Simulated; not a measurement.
# W, r2SCAN: a self-consistent calculation at fixed positions

Program: an electronic-structure code (development build), plane waves with its own PAW datasets. The system is an isolated atom, molecule or cluster in a periodic box.

## Input

Lengths are in Å, energies in eV and positions fractional. Keys for the starting density, mixing and convergence are left out.

```yaml
crystal:
  lattice:
    - [9.011326, 0.0, 0.0]
    - [0.0, 9.011326, 0.0]
    - [0.0, 0.0, 9.011326]
  atoms:
    - { symbol: W, position: [0.5, 0.5, 0.5], spin: 4.0 }
kpoints:
  mp_grid: { grid: [1, 1, 1], shift: [0.0, 0.0, 0.0] }
magnetization:
  spin_polarized: true
scf:
  occupations: { method: fermi_dirac }
hamiltonian:
  pseudopotentials: { kind: paw }
  xc: r2scan
basis:
  ecutwfc: 500
```

## Result

- Free energy: -10389.3400 eV per cell, -10389.3400 eV per atom (its zero depends on the PAW datasets)
- Energy extrapolated to zero smearing: -10389.3400 eV per cell
- Valence electrons: 14
- k-points at the start of the run: 1
- Spin: collinear
- Total spin moment of the cell: about 6.0 μB

Electrons near each atom are the smooth valence density's integral over a sphere (radii in Å: W 1.40). The spheres may overlap, only waves up to 11 Å⁻¹ are summed, and the values aren't ionic charges. The spin moments are the program's own, from other spheres that don't overlap.

| Atom | Electrons | Spin moment, μB |
|---|---|---|
| W 1 | 12.09 | 5.99 |

Long-wave Fourier components of the smooth valence density, as its integral over the cell times exp(-iG·r), in electrons:

| h k l | d, Å | Re | Im |
|---|---|---|---|
| 0 0 1 | 9.011 | -12.9 | 0.00 |
| 0 1 0 | 9.011 | -12.9 | 0.00 |
| 1 0 0 | 9.011 | -12.9 | 0.00 |
| 0 1 1 | 6.372 | 11.9 | 0.00 |
| 0 1 -1 | 6.372 | 11.9 | 0.00 |
| 1 0 1 | 6.372 | 11.9 | 0.00 |
| 1 0 -1 | 6.372 | 11.9 | 0.00 |
| 1 1 0 | 6.372 | 11.9 | 0.00 |
| 1 -1 0 | 6.372 | 11.9 | 0.00 |
| 1 1 1 | 5.203 | -11.1 | 0.00 |
| 1 1 -1 | 5.203 | -11.1 | 0.00 |
| 1 -1 1 | 5.203 | -11.1 | 0.00 |
| 1 -1 -1 | 5.203 | -11.1 | 0.00 |
| 0 0 2 | 4.506 | 10.3 | 0.00 |

This state isn't known to be the ground state.
